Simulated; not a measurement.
# LiC, a composed functional: a self-consistent calculation at fixed positions

Program: an electronic-structure code (development build), plane waves with its own PAW datasets. The cell is a known structure type with other elements put in, then strained and with its atoms displaced. It was generated, and needn't be a real material.

## Input

Lengths are in Å, energies in eV and positions fractional. Keys for the starting density, mixing and convergence are left out.

```yaml
crystal:
  lattice:
    - [2.678396, 0.018109, -0.000826]
    - [0.018109, 2.67513, -0.074261]
    - [-0.000826, -0.074261, 2.602981]
  atoms:
    - { symbol: Li, position: [0.487264, 0.536323, 0.46569] }
    - { symbol: C, position: [0.992365, 0.993189, 0.02865] }
kpoints:
  mp_grid: { grid: [7, 7, 7], shift: [0.5, 0.5, 0.0] }
magnetization:
  spin_polarized: false
scf:
  occupations: { method: fermi_dirac, width: 0.0399 }
  lower_state_search: "off"
hamiltonian:
  pseudopotentials: { kind: paw }
  xc:
    exchange: { pbe: { weight: 1.0, kappa: 1.208, mu: 0.2286 } }
    correlation: { pbe: { weight: 1.0, beta: 0.0558 } }
basis:
  ecutwfc: 420
```

## Result

- Free energy: -455.2150 eV per cell, -227.6075 eV per atom (its zero depends on the PAW datasets)
- Energy extrapolated to zero smearing: -455.2130 eV per cell
- Valence electrons: 7
- k-points at the start of the run: 172
- Spin: not polarised

Electrons near each atom are the smooth valence density's integral over a sphere (radii in Å: Li 1.40, C 1.06). The spheres may overlap, only waves up to 11 Å⁻¹ are summed, and the values aren't ionic charges.

| Atom | Electrons |
|---|---|
| Li 1 | 3.37 |
| C 2 | 3.23 |

Long-wave Fourier components of the smooth valence density, as its integral over the cell times exp(-iG·r), in electrons:

| h k l | d, Å | Re | Im |
|---|---|---|---|
| 1 0 0 | 2.678 | 0.18 | -0.05 |
| 0 1 0 | 2.672 | 0.21 | 0.50 |
| 0 0 1 | 2.600 | 0.11 | -0.72 |
| 0 1 -1 | 1.918 | 2.25 | -0.41 |
| 1 1 0 | 1.904 | 2.36 | -0.13 |
| 1 -1 0 | 1.879 | 2.25 | 0.43 |
| 1 0 -1 | 1.865 | 2.26 | 0.01 |
| 1 0 1 | 1.865 | 2.23 | 0.30 |
| 0 1 1 | 1.813 | 2.18 | -0.12 |
| 1 1 -1 | 1.567 | -0.74 | 0.59 |
| 1 -1 1 | 1.552 | -0.66 | -0.72 |
| 1 1 1 | 1.508 | -0.85 | -0.12 |
| 1 -1 -1 | 1.495 | -0.87 | -0.05 |
| 2 0 0 | 1.339 | 1.34 | 0.20 |

This state isn't known to be the ground state.
